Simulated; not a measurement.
# CuBr3Cs, r2SCAN: a self-consistent calculation at fixed positions

Program: an electronic-structure code (development build), plane waves with its own PAW datasets. The cell is a known structure type with other elements put in, at an estimated volume. It was generated, and needn't be a real material.

## Input

Lengths are in Å, energies in eV and positions fractional. Keys for the starting density, mixing and convergence are left out.

```yaml
crystal:
  lattice:
    - [5.28014168, 0.0, 0.0]
    - [0.0, 5.28014168, 0.0]
    - [0.0, 0.0, 5.28014168]
  atoms:
    - { symbol: Cu, position: [0.0, 0.0, 0.0], spin: 1.0 }
    - { symbol: Br, position: [0.5, 0.0, 0.0] }
    - { symbol: Br, position: [0.0, 0.5, 0.0] }
    - { symbol: Br, position: [0.0, 0.0, 0.5] }
    - { symbol: Cs, position: [0.5, 0.5, 0.5] }
kpoints:
  mp_grid: { grid: [4, 4, 4], shift: [0.5, 0.5, 0.5] }
magnetization:
  spin_polarized: true
scf:
  occupations: { method: gaussian, width: 0.0123 }
hamiltonian:
  pseudopotentials: { kind: paw }
  xc: r2scan
basis:
  ecutwfc: 500
```

## Result

- Free energy: -20701.0941 eV per cell, -4140.2188 eV per atom (its zero depends on the PAW datasets)
- Energy extrapolated to zero smearing: -20701.0941 eV per cell
- Valence electrons: 49
- k-points at the start of the run: 4
- Spin: collinear
- Total spin moment of the cell: about 0.2 μB

Electrons near each atom are the smooth valence density's integral over a sphere (radii in Å: Cu 1.40, Br 1.40, Cs 1.40). The spheres may overlap, only waves up to 11 Å⁻¹ are summed, and the values aren't ionic charges. The spin moments are the program's own, from other spheres that don't overlap.

| Atom | Electrons | Spin moment, μB |
|---|---|---|
| Cu 1 | 18.10 | 0.14 |
| Br 2 | 6.10 | 0.03 |
| Br 3 | 6.10 | 0.03 |
| Br 4 | 6.10 | 0.03 |
| Cs 5 | 6.64 | 0.00 |

Long-wave Fourier components of the smooth valence density, as the integral over the cell of the density times exp(-iG·r), in electrons:

| h k l | d, Å | Re | Im |
|---|---|---|---|
| 0 0 1 | 5.280 | 16.3 | 0.00 |
| 0 1 0 | 5.280 | 16.3 | 0.00 |
| 1 0 0 | 5.280 | 16.3 | 0.00 |
| 0 1 1 | 3.734 | 15.9 | 0.00 |
| 0 1 -1 | 3.734 | 15.9 | 0.00 |
| 1 0 1 | 3.734 | 15.9 | 0.00 |
| 1 0 -1 | 3.734 | 15.9 | 0.00 |
| 1 1 0 | 3.734 | 15.9 | 0.00 |
| 1 -1 0 | 3.734 | 15.9 | 0.00 |
| 1 1 1 | 3.049 | 2.66 | 0.00 |
| 1 1 -1 | 3.049 | 2.66 | 0.00 |
| 1 -1 1 | 3.049 | 2.66 | 0.00 |
| 1 -1 -1 | 3.049 | 2.66 | 0.00 |
| 0 0 2 | 2.640 | 22.3 | 0.00 |

This state isn't known to be the ground state.
